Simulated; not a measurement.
# O6B2Gd2, PBE: a self-consistent calculation at fixed positions

Program: an electronic-structure code (development build), plane waves with its own PAW datasets. The cell matches entry 4001742 of the Crystallography Open Database, at 0.990 times its volume per atom.

## Input

Lengths are in Å, energies in eV and positions fractional. Keys for the starting density, mixing and convergence are left out.

```yaml
crystal:
  lattice:
    - [2.050892, 3.552248, 0.0]
    - [-2.050892, 3.552248, 0.0]
    - [0.0, 0.0, 8.563572]
  atoms:
    - { symbol: O, position: [0.148, 0.148, 0.25] }
    - { symbol: O, position: [0.852, 0.296, 0.75] }
    - { symbol: O, position: [0.704, 0.148, 0.25] }
    - { symbol: O, position: [0.852, 0.852, 0.75] }
    - { symbol: O, position: [0.148, 0.704, 0.25] }
    - { symbol: O, position: [0.296, 0.852, 0.75] }
    - { symbol: B, position: [0.3333, 0.3334, 0.25] }
    - { symbol: B, position: [0.6666, 0.6667, 0.75] }
    - { symbol: Gd, position: [0.0, 0.0, 0.0] }
    - { symbol: Gd, position: [0.0, 0.0, 0.5] }
kpoints:
  mp_grid: { grid: [5, 5, 2], shift: [0.0, 0.0, 0.5] }
magnetization:
  spin_polarized: false
scf:
  occupations: { method: fermi_dirac }
  lower_state_search: "off"
hamiltonian:
  pseudopotentials: { kind: paw }
  xc: pbe
basis:
  ecutwfc: 420
```

## Result

- Free energy: -22361.3382 eV per cell, -2236.1338 eV per atom (its zero depends on the PAW datasets)
- Energy extrapolated to zero smearing: -22360.5532 eV per cell
- Valence electrons: 78
- k-points at the start of the run: 9
- Spin: not polarised

Electrons near each atom are the smooth valence density's integral over a sphere (radii in Å: O 0.95, B 1.15, Gd 1.40). The spheres may overlap, only waves up to 11 Å⁻¹ are summed, and the values aren't ionic charges.

| Atom | Electrons |
|---|---|
| O 1 | 5.93 |
| O 2 | 5.93 |
| O 3 | 5.93 |
| O 4 | 5.93 |
| O 5 | 5.93 |
| O 6 | 5.93 |
| B 7 | 6.25 |
| B 8 | 6.25 |
| Gd 9 | 15.92 |
| Gd 10 | 15.92 |

Long-wave Fourier components of the smooth valence density, as its integral over the cell times exp(-iG·r), in electrons:

| h k l | d, Å | Re | Im |
|---|---|---|---|
| 0 0 2 | 4.282 | -8.94 | 0.00 |
| 0 1 0 | 3.552 | 31.3 | 0.00 |
| 1 0 0 | 3.552 | 31.3 | 0.00 |
| 1 1 0 | 3.552 | 31.3 | 0.00 |
| 0 1 1 | 3.281 | -8.55 | 0.00 |
| 0 1 -1 | 3.281 | 8.55 | 0.00 |
| 1 0 1 | 3.281 | -8.55 | 0.00 |
| 1 0 -1 | 3.281 | 8.55 | 0.00 |
| 1 1 1 | 3.281 | 8.55 | 0.00 |
| 1 1 -1 | 3.281 | -8.55 | 0.00 |
| 0 1 2 | 2.734 | 13.2 | 0.00 |
| 0 1 -2 | 2.734 | 13.2 | 0.00 |
| 1 0 2 | 2.734 | 13.2 | 0.00 |
| 1 0 -2 | 2.734 | 13.2 | 0.00 |

This state isn't known to be the ground state.
